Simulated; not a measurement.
# Nb2SeSC, PBE: a self-consistent calculation at fixed positions

Program: an electronic-structure code (development build), plane waves with its own PAW datasets. The cell is a crystal's, with a point defect. It was generated, and needn't be a real material.

## Input

Lengths are in Å, energies in eV and positions fractional. Keys for the starting density, mixing and convergence are left out.

```yaml
crystal:
  lattice:
    - [1.762198, 2.941271, -0.035312]
    - [-1.637443, 2.869244, -0.137398]
    - [0.223087, -2.195362, 8.583408]
  atoms:
    - { symbol: Nb, position: [0.305164, 0.475018, 0.136154] }
    - { symbol: Nb, position: [0.552079, 0.650754, 0.873375] }
    - { symbol: Se, position: [0.268503, 0.238654, 0.685956] }
    - { symbol: S, position: [0.80519, 0.780253, 0.305451] }
    - { symbol: C, position: [0.047249, 0.012097, 0.007696] }
kpoints:
  mp_grid: { grid: [6, 6, 2], shift: [0.5, 0.0, 0.0] }
magnetization:
  spin_polarized: false
scf:
  occupations: { method: fermi_dirac }
  lower_state_search: "off"
hamiltonian:
  pseudopotentials: { kind: paw }
  xc: pbe
basis:
  ecutwfc: 420
```

## Result

- Free energy: -15728.4065 eV per cell, -3145.6813 eV per atom (its zero depends on the PAW datasets)
- Energy extrapolated to zero smearing: -15728.3760 eV per cell
- Valence electrons: 52
- k-points at the start of the run: 36
- Spin: not polarised

Electrons near each atom are the smooth valence density's integral over a sphere (radii in Å: Nb 1.40, Se 1.40, S 1.32, C 1.06). The spheres may overlap, only waves up to 11 Å⁻¹ are summed, and the values aren't ionic charges.

| Atom | Electrons |
|---|---|
| Nb 1 | 11.87 |
| Nb 2 | 11.90 |
| Se 3 | 15.35 |
| S 4 | 5.59 |
| C 5 | 4.10 |

Long-wave Fourier components of the smooth valence density, as its integral over the cell times exp(-iG·r), in electrons:

| h k l | d, Å | Re | Im |
|---|---|---|---|
| 0 0 1 | 8.502 | 12.0 | 8.17 |
| 0 0 2 | 4.251 | -10.4 | -6.98 |
| 1 0 0 | 2.975 | -6.73 | -13.3 |
| 1 1 -1 | 2.901 | -0.78 | 5.79 |
| 1 0 -1 | 2.894 | -9.19 | 4.95 |
| 0 1 -1 | 2.853 | -12.4 | 3.91 |
| 0 0 3 | 2.834 | 4.11 | -2.00 |
| 0 1 0 | 2.827 | -6.54 | -4.10 |
| 1 1 0 | 2.790 | -7.27 | 1.00 |
| 1 0 1 | 2.730 | 2.51 | -4.34 |
| 1 1 -2 | 2.703 | -0.81 | -9.31 |
| 0 1 -2 | 2.597 | 15.9 | 3.40 |
| 1 0 -2 | 2.552 | 17.5 | 7.85 |
| 0 1 1 | 2.540 | 2.55 | 7.62 |

This state isn't known to be the ground state.
